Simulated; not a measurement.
# Rb2ReCl6, a composed functional +U: a self-consistent calculation at fixed positions

Program: an electronic-structure code (development build), plane waves with its own PAW datasets. The cell is a known structure type with other elements put in, then strained and with its atoms displaced. It was generated, and needn't be a real material.

## Input

Lengths are in Å, energies in eV and positions fractional. Keys for the starting density, mixing and convergence are left out.

```yaml
crystal:
  lattice:
    - [-0.049281, 4.821657, 5.137376]
    - [5.141708, -0.020843, 5.108938]
    - [5.168852, 4.820363, -0.047987]
  atoms:
    - { symbol: Rb, position: [0.253595, 0.240969, 0.267285] }
    - { symbol: Rb, position: [0.745127, 0.755908, 0.755895] }
    - { symbol: Re, position: [0.017227, 0.993339, 0.000882] }
    - { symbol: Cl, position: [0.767678, 0.256058, 0.244311] }
    - { symbol: Cl, position: [0.258345, 0.753443, 0.251783] }
    - { symbol: Cl, position: [0.253946, 0.759735, 0.757551] }
    - { symbol: Cl, position: [0.76813, 0.247692, 0.749535] }
    - { symbol: Cl, position: [0.225807, 0.2326, 0.769676] }
    - { symbol: Cl, position: [0.783418, 0.755995, 0.250974] }
kpoints:
  mp_grid: { grid: [3, 3, 3], shift: [0.0, 0.5, 0.5] }
magnetization:
  spin_polarized: false
scf:
  occupations: { method: fermi_dirac, width: 0.0139 }
  lower_state_search: "off"
hamiltonian:
  pseudopotentials: { kind: paw }
  xc: { exchange: r2scan, correlation: pbesol }
  hubbard:
    projectors: all-electron-ortho-atomic
    sites: [{ species: Re, l: d, u_eff: 1.27 }]
basis:
  ecutwfc: 500
```

## Result

- Free energy: -23993.5595 eV per cell, -2665.9511 eV per atom (its zero depends on the PAW datasets)
- Energy extrapolated to zero smearing: -23993.5558 eV per cell
- Valence electrons: 75
- k-points at the start of the run: 14
- Spin: not polarised

Electrons near each atom are the smooth valence density's integral over a sphere (radii in Å: Rb 1.40, Re 1.40, Cl 1.28). The spheres may overlap, only waves up to 11 Å⁻¹ are summed, and the values aren't ionic charges.

| Atom | Electrons |
|---|---|
| Rb 1 | 7.45 |
| Rb 2 | 7.45 |
| Re 3 | 13.34 |
| Cl 4 | 6.21 |
| Cl 5 | 6.25 |
| Cl 6 | 6.24 |
| Cl 7 | 6.24 |
| Cl 8 | 6.31 |
| Cl 9 | 6.25 |

Eigenvalues of the Hubbard occupation matrices (for one spin):

- Re 3 5d: 0.25 0.36 0.42 0.67 0.97

Long-wave Fourier components of the smooth valence density, as its integral over the cell times exp(-iG·r), in electrons:

| h k l | d, Å | Re | Im |
|---|---|---|---|
| 1 0 0 | 5.854 | 14.9 | -1.39 |
| 0 0 1 | 5.852 | 13.0 | -0.12 |
| 0 1 0 | 5.815 | 14.2 | 0.52 |
| 1 1 1 | 5.782 | 14.9 | -1.04 |
| 0 1 1 | 5.179 | 9.64 | 1.49 |
| 1 1 0 | 5.147 | 10.1 | -3.33 |
| 1 0 1 | 4.831 | 9.54 | -1.30 |
| 1 0 -1 | 3.678 | 11.2 | -0.65 |
| 1 2 1 | 3.624 | 11.3 | 0.11 |
| 1 -1 0 | 3.541 | 10.7 | -1.20 |
| 0 1 -1 | 3.530 | 10.8 | 0.03 |
| 1 1 2 | 3.525 | 10.4 | -1.13 |
| 2 1 1 | 3.515 | 11.1 | -1.67 |
| 1 -1 -1 | 3.116 | 9.51 | -1.22 |

This state isn't known to be the ground state.
